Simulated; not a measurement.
# BiEuSe2, a composed functional: a self-consistent calculation at fixed positions

Program: an electronic-structure code (development build), plane waves with its own PAW datasets. The cell is a known structure type with other elements put in, at an estimated volume. It was generated, and needn't be a real material.

## Input

Lengths are in Å, energies in eV and positions fractional. Keys for the starting density, mixing and convergence are left out.

```yaml
crystal:
  lattice:
    - [4.213898, 0.0, 0.0]
    - [-2.106949, 3.649347, 0.0]
    - [-2.106949, 1.216446, 7.585396]
  atoms:
    - { symbol: Bi, position: [0.5, 0.5, 0.5] }
    - { symbol: Eu, position: [0.0, 0.0, 0.0] }
    - { symbol: Se, position: [0.23852, 0.76148, 0.71556] }
    - { symbol: Se, position: [0.76148, 0.23852, 0.28444] }
kpoints:
  mp_grid: { grid: [5, 5, 3], shift: [0.0, 0.0, 0.0] }
magnetization:
  spin_polarized: false
scf:
  occupations: { method: fermi_dirac }
  lower_state_search: standard
hamiltonian:
  pseudopotentials: { kind: paw }
  xc: { exchange: r2scan, correlation: pbe }
basis:
  ecutwfc: 500
```

## Result

- Free energy: -32139.5755 eV per cell, -8034.8939 eV per atom (its zero depends on the PAW datasets)
- Energy extrapolated to zero smearing: -32139.4733 eV per cell
- Valence electrons: 64
- k-points at the start of the run: 24
- Spin: not polarised

Electrons near each atom are the smooth valence density's integral over a sphere (radii in Å: Bi 1.40, Eu 1.40, Se 1.40). The spheres may overlap, only waves up to 11 Å⁻¹ are summed, and the values aren't ionic charges.

| Atom | Electrons |
|---|---|
| Bi 1 | 12.63 |
| Eu 2 | 14.67 |
| Se 3 | 15.08 |
| Se 4 | 15.08 |

Long-wave Fourier components of the smooth valence density, as its integral over the cell times exp(-iG·r), in electrons:

| h k l | d, Å | Re | Im |
|---|---|---|---|
| 0 0 1 | 7.585 | -4.56 | 0.00 |
| 0 0 2 | 3.793 | -1.55 | 0.00 |
| 0 1 0 | 3.603 | 3.57 | 0.00 |
| 1 0 0 | 3.603 | 3.57 | 0.00 |
| 1 -1 -1 | 3.603 | 3.57 | 0.00 |
| 0 1 1 | 3.475 | -3.70 | 0.00 |
| 1 0 -1 | 3.475 | -3.70 | 0.00 |
| 1 -1 0 | 3.475 | -3.71 | 0.00 |
| 0 1 -1 | 3.072 | 39.1 | 0.00 |
| 1 0 1 | 3.072 | 39.1 | 0.00 |
| 1 -1 -2 | 3.072 | 39.1 | 0.00 |
| 0 1 2 | 2.847 | 9.26 | 0.00 |
| 1 0 -2 | 2.847 | 9.26 | 0.00 |
| 1 -1 1 | 2.847 | 9.25 | 0.00 |

This state isn't known to be the ground state.
